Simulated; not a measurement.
# Zr2Ti4O8, r2SCAN: a self-consistent calculation at fixed positions

Program: an electronic-structure code (development build), plane waves with its own PAW datasets. The cell is a known structure type with other elements put in, then strained and with its atoms displaced. It was generated, and needn't be a real material.

## Input

Lengths are in Å, energies in eV and positions fractional. Keys for the starting density, mixing and convergence are left out.

```yaml
crystal:
  lattice:
    - [-0.008064, 4.279489, 4.249306]
    - [4.25643, 0.006942, 4.2343]
    - [4.267655, 4.275707, -0.004283]
  atoms:
    - { symbol: Zr, position: [0.009275, 0.983718, 0.999976] }
    - { symbol: Zr, position: [0.221633, 0.230673, 0.291266] }
    - { symbol: Ti, position: [0.660294, 0.609327, 0.626227] }
    - { symbol: Ti, position: [0.128768, 0.612846, 0.607878] }
    - { symbol: Ti, position: [0.644061, 0.602894, 0.119226] }
    - { symbol: Ti, position: [0.640504, 0.121601, 0.625748] }
    - { symbol: O, position: [0.369925, 0.38259, 0.411289] }
    - { symbol: O, position: [0.405361, 0.860852, 0.87511] }
    - { symbol: O, position: [0.378662, 0.393094, 0.83918] }
    - { symbol: O, position: [0.858078, 0.405197, 0.848497] }
    - { symbol: O, position: [0.840928, 0.373949, 0.376846] }
    - { symbol: O, position: [0.882484, 0.832203, 0.868702] }
    - { symbol: O, position: [0.386289, 0.840929, 0.383367] }
    - { symbol: O, position: [0.837488, 0.895468, 0.411786] }
kpoints:
  mp_grid: { grid: [4, 4, 4], shift: [0.5, 0.0, 0.0] }
magnetization:
  spin_polarized: false
scf:
  occupations: { method: methfessel_paxton, width: 0.113 }
  lower_state_search: "off"
hamiltonian:
  pseudopotentials: { kind: paw }
  xc: r2scan
basis:
  ecutwfc: 500
```

## Result

- Free energy: -22973.3343 eV per cell, -1640.9524 eV per atom (its zero depends on the PAW datasets)
- Energy extrapolated to zero smearing: -22973.3336 eV per cell
- Valence electrons: 120
- k-points at the start of the run: 32
- Spin: not polarised

Electrons near each atom are the smooth valence density's integral over a sphere (radii in Å: Zr 1.40, Ti 1.40, O 0.95). The spheres may overlap, only waves up to 11 Å⁻¹ are summed, and the values aren't ionic charges.

| Atom | Electrons |
|---|---|
| Zr 1 | 10.61 |
| Zr 2 | 10.71 |
| Ti 3 | 11.89 |
| Ti 4 | 11.93 |
| Ti 5 | 11.72 |
| Ti 6 | 11.89 |
| O 7 | 5.90 |
| O 8 | 5.86 |
| O 9 | 5.78 |
| O 10 | 5.94 |
| O 11 | 5.97 |
| O 12 | 5.87 |
| O 13 | 5.86 |
| O 14 | 5.90 |

Long-wave Fourier components of the smooth valence density, as its integral over the cell times exp(-iG·r), in electrons:

| h k l | d, Å | Re | Im |
|---|---|---|---|
| 1 0 0 | 4.931 | -3.20 | 9.79 |
| 0 0 1 | 4.925 | -11.1 | 8.48 |
| 1 1 1 | 4.918 | -7.19 | -10.2 |
| 0 1 0 | 4.908 | -8.92 | 6.55 |
| 1 0 1 | 4.274 | -1.61 | 0.37 |
| 0 1 1 | 4.266 | -0.31 | 1.99 |
| 1 1 0 | 4.244 | -0.39 | -2.00 |
| 1 1 2 | 3.021 | 12.4 | 3.24 |
| 1 -1 0 | 3.018 | 11.4 | -1.97 |
| 1 0 -1 | 3.015 | 11.8 | 1.35 |
| 2 1 1 | 3.015 | 12.9 | 2.21 |
| 0 1 -1 | 3.008 | 11.8 | 6.20 |
| 1 2 1 | 3.002 | 12.1 | 3.46 |
| 2 0 1 | 2.578 | 15.3 | 11.8 |

This state isn't known to be the ground state.
